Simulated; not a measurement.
# Rh3LaB, a composed functional: a self-consistent calculation at fixed positions

Program: an electronic-structure code (development build), plane waves with its own PAW datasets. The cell matches entry 1511211 of the Crystallography Open Database, at 0.966 times its volume per atom.

## Input

Lengths are in Å, energies in eV and positions fractional. Keys for the starting density, mixing and convergence are left out.

```yaml
crystal:
  lattice:
    - [4.19284218, 0.0, 0.0]
    - [0.0, 4.19284218, 0.0]
    - [0.0, 0.0, 4.19284218]
  atoms:
    - { symbol: Rh, position: [0.0, 0.5, 0.5] }
    - { symbol: Rh, position: [0.5, 0.0, 0.5] }
    - { symbol: Rh, position: [0.5, 0.5, 0.0] }
    - { symbol: La, position: [0.0, 0.0, 0.0] }
    - { symbol: B, position: [0.5, 0.5, 0.5] }
kpoints:
  mp_grid: { grid: [4, 4, 4], shift: [0.5, 0.5, 0.5] }
magnetization:
  spin_polarized: false
scf:
  occupations: { method: gaussian, width: 0.0305 }
  lower_state_search: "off"
hamiltonian:
  pseudopotentials: { kind: paw }
  xc: { exchange: r2scan, correlation: pbe }
basis:
  ecutwfc: 500
```

## Result

- Free energy: -25668.3294 eV per cell, -5133.6659 eV per atom (its zero depends on the PAW datasets)
- Energy extrapolated to zero smearing: -25668.3265 eV per cell
- Valence electrons: 65
- k-points at the start of the run: 4
- Spin: not polarised

Electrons near each atom are the smooth valence density's integral over a sphere (radii in Å: Rh 1.40, La 1.40, B 1.15). The spheres may overlap, only waves up to 11 Å⁻¹ are summed, and the values aren't ionic charges.

| Atom | Electrons |
|---|---|
| Rh 1 | 16.56 |
| Rh 2 | 16.56 |
| Rh 3 | 16.56 |
| La 4 | 8.44 |
| B 5 | 3.42 |

Long-wave Fourier components of the smooth valence density, as its integral over the cell times exp(-iG·r), in electrons:

| h k l | d, Å | Re | Im |
|---|---|---|---|
| 0 0 1 | 4.193 | -8.96 | 0.00 |
| 0 1 0 | 4.193 | -8.96 | 0.00 |
| 1 0 0 | 4.193 | -8.96 | 0.00 |
| 0 1 1 | 2.965 | -5.42 | 0.00 |
| 0 1 -1 | 2.965 | -5.42 | 0.00 |
| 1 0 1 | 2.965 | -5.42 | 0.00 |
| 1 0 -1 | 2.965 | -5.42 | 0.00 |
| 1 1 0 | 2.965 | -5.42 | 0.00 |
| 1 -1 0 | 2.965 | -5.42 | 0.00 |
| 1 1 1 | 2.421 | 27.6 | 0.00 |
| 1 1 -1 | 2.421 | 27.6 | 0.00 |
| 1 -1 1 | 2.421 | 27.6 | 0.00 |
| 1 -1 -1 | 2.421 | 27.6 | 0.00 |
| 0 0 2 | 2.096 | 23.7 | 0.00 |

This state isn't known to be the ground state.
